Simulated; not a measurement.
# S4Bi4I4, r2SCAN: a self-consistent calculation at fixed positions

Program: an electronic-structure code (development build), plane waves with its own PAW datasets. The cell is a crystal's, with a point defect. It was generated, and needn't be a real material.

## Input

Lengths are in Å, energies in eV and positions fractional. Keys for the starting density, mixing and convergence are left out.

```yaml
crystal:
  lattice:
    - [8.415088, 0.036988, 0.044984]
    - [0.044377, 10.080775, 0.040759]
    - [0.022014, 0.016625, 4.090171]
  atoms:
    - { symbol: S, position: [0.138768, 0.123519, 0.253405] }
    - { symbol: Bi, position: [0.873091, 0.869514, 0.749451] }
    - { symbol: Bi, position: [0.629949, 0.376829, 0.24186] }
    - { symbol: Bi, position: [0.367729, 0.628137, 0.755976] }
    - { symbol: I, position: [0.47507, 0.826579, 0.248524] }
    - { symbol: I, position: [0.516594, 0.180272, 0.739087] }
    - { symbol: I, position: [0.973694, 0.681132, 0.250308] }
    - { symbol: I, position: [0.02068, 0.319357, 0.741481] }
    - { symbol: Bi, position: [0.821061, 0.03776, 0.244638] }
    - { symbol: S, position: [0.17734, 0.960545, 0.759505] }
    - { symbol: S, position: [0.326367, 0.466151, 0.249792] }
    - { symbol: S, position: [0.680792, 0.538986, 0.752877] }
kpoints:
  mp_grid: { grid: [2, 2, 5], shift: [0.5, 0.0, 0.0] }
magnetization:
  spin_polarized: false
scf:
  occupations: { method: fermi_dirac }
  lower_state_search: "off"
hamiltonian:
  pseudopotentials: { kind: paw }
  xc: r2scan
basis:
  ecutwfc: 500
```

## Result

- Free energy: -83378.2976 eV per cell, -6948.1915 eV per atom (its zero depends on the PAW datasets)
- Energy extrapolated to zero smearing: -83378.2259 eV per cell
- Valence electrons: 152
- k-points at the start of the run: 10
- Spin: not polarised

Electrons near each atom are the smooth valence density's integral over a sphere (radii in Å: S 1.32, Bi 1.40, I 1.40). The spheres may overlap, only waves up to 11 Å⁻¹ are summed, and the values aren't ionic charges.

| Atom | Electrons |
|---|---|
| S 1 | 4.94 |
| Bi 2 | 13.01 |
| Bi 3 | 12.71 |
| Bi 4 | 12.69 |
| I 5 | 15.13 |
| I 6 | 15.14 |
| I 7 | 15.16 |
| I 8 | 14.99 |
| Bi 9 | 12.97 |
| S 10 | 5.03 |
| S 11 | 5.31 |
| S 12 | 5.30 |

Long-wave Fourier components of the smooth valence density, as the integral over the cell of the density times exp(-iG·r), in electrons:

| h k l | d, Å | Re | Im |
|---|---|---|---|
| 0 1 0 | 10.080 | 2.68 | 4.56 |
| 1 0 0 | 8.415 | -2.03 | 12.7 |
| 1 1 0 | 6.488 | 11.7 | 13.2 |
| 1 -1 0 | 6.432 | 1.55 | 5.73 |
| 0 2 0 | 5.040 | -13.3 | 4.39 |
| 1 2 0 | 4.340 | -9.90 | 8.26 |
| 1 -2 0 | 4.307 | 12.1 | 2.21 |
| 2 0 0 | 4.207 | 32.7 | 14.1 |
| 0 0 1 | 4.090 | -0.01 | -0.04 |
| 2 1 0 | 3.895 | -34.6 | 9.62 |
| 2 -1 0 | 3.871 | 28.9 | 9.28 |
| 0 1 1 | 3.800 | 15.2 | -0.78 |
| 0 1 -1 | 3.779 | -15.6 | 3.45 |
| 1 0 1 | 3.694 | 9.76 | 2.31 |

This state isn't known to be the ground state.
